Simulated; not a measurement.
# SbAu2Pb, PBE: a self-consistent calculation at fixed positions

Program: an electronic-structure code (development build), plane waves with its own PAW datasets. The cell is a known structure type with other elements put in, at an estimated volume, with no exact symmetry. It was generated, and needn't be a real material.

## Input

Lengths are in Å, energies in eV and positions fractional. Keys for the starting density, mixing and convergence are left out.

```yaml
crystal:
  lattice:
    - [0.10959793, 3.68136813, 3.72612354]
    - [3.61290263, 0.08898743, 3.74673404]
    - [3.60999609, 3.69907307, 0.09189398]
  atoms:
    - { symbol: Sb, position: [0.497589, 0.507181, 0.520139] }
    - { symbol: Au, position: [0.244648, 0.26361, 0.243169] }
    - { symbol: Au, position: [0.752153, 0.74332, 0.747392] }
    - { symbol: Pb, position: [0.019666, 0.98709, 0.004514] }
kpoints:
  mp_grid: { grid: [4, 4, 4], shift: [0.5, 0.0, 0.0] }
magnetization:
  spin_polarized: false
scf:
  occupations: { method: fermi_dirac, width: 0.0428 }
  lower_state_search: "off"
hamiltonian:
  pseudopotentials: { kind: paw }
  xc: pbe
basis:
  ecutwfc: 420
```

## Result

- Free energy: -44689.3641 eV per cell, -11172.3410 eV per atom (its zero depends on the PAW datasets)
- Energy extrapolated to zero smearing: -44689.3617 eV per cell
- Valence electrons: 67
- k-points at the start of the run: 32
- Spin: not polarised

Electrons near each atom are the smooth valence density's integral over a sphere (radii in Å: Sb 1.40, Au 1.40, Pb 1.40). The spheres may overlap, only waves up to 11 Å⁻¹ are summed, and the values aren't ionic charges.

| Atom | Electrons |
|---|---|
| Sb 1 | 12.91 |
| Au 2 | 17.74 |
| Au 3 | 17.74 |
| Pb 4 | 11.94 |

Long-wave Fourier components of the smooth valence density, as its integral over the cell times exp(-iG·r), in electrons:

| h k l | d, Å | Re | Im |
|---|---|---|---|
| 1 1 1 | 4.303 | -0.33 | 1.05 |
| 0 1 0 | 4.165 | -3.14 | 1.32 |
| 0 0 1 | 4.162 | -0.79 | 1.12 |
| 1 0 0 | 4.131 | -0.65 | -1.35 |
| 1 1 0 | 3.689 | -8.14 | -0.36 |
| 1 0 1 | 3.644 | -8.24 | -3.56 |
| 0 1 1 | 3.554 | -8.14 | -1.46 |
| 2 1 1 | 2.617 | 34.4 | -1.74 |
| 1 2 1 | 2.599 | 34.1 | -1.56 |
| 1 1 2 | 2.582 | 33.8 | -1.79 |
| 0 1 -1 | 2.568 | 33.8 | 0.25 |
| 1 0 -1 | 2.521 | 33.1 | 0.10 |
| 1 -1 0 | 2.508 | 32.7 | -0.14 |
| 2 2 1 | 2.252 | -2.56 | 0.65 |

This state isn't known to be the ground state.
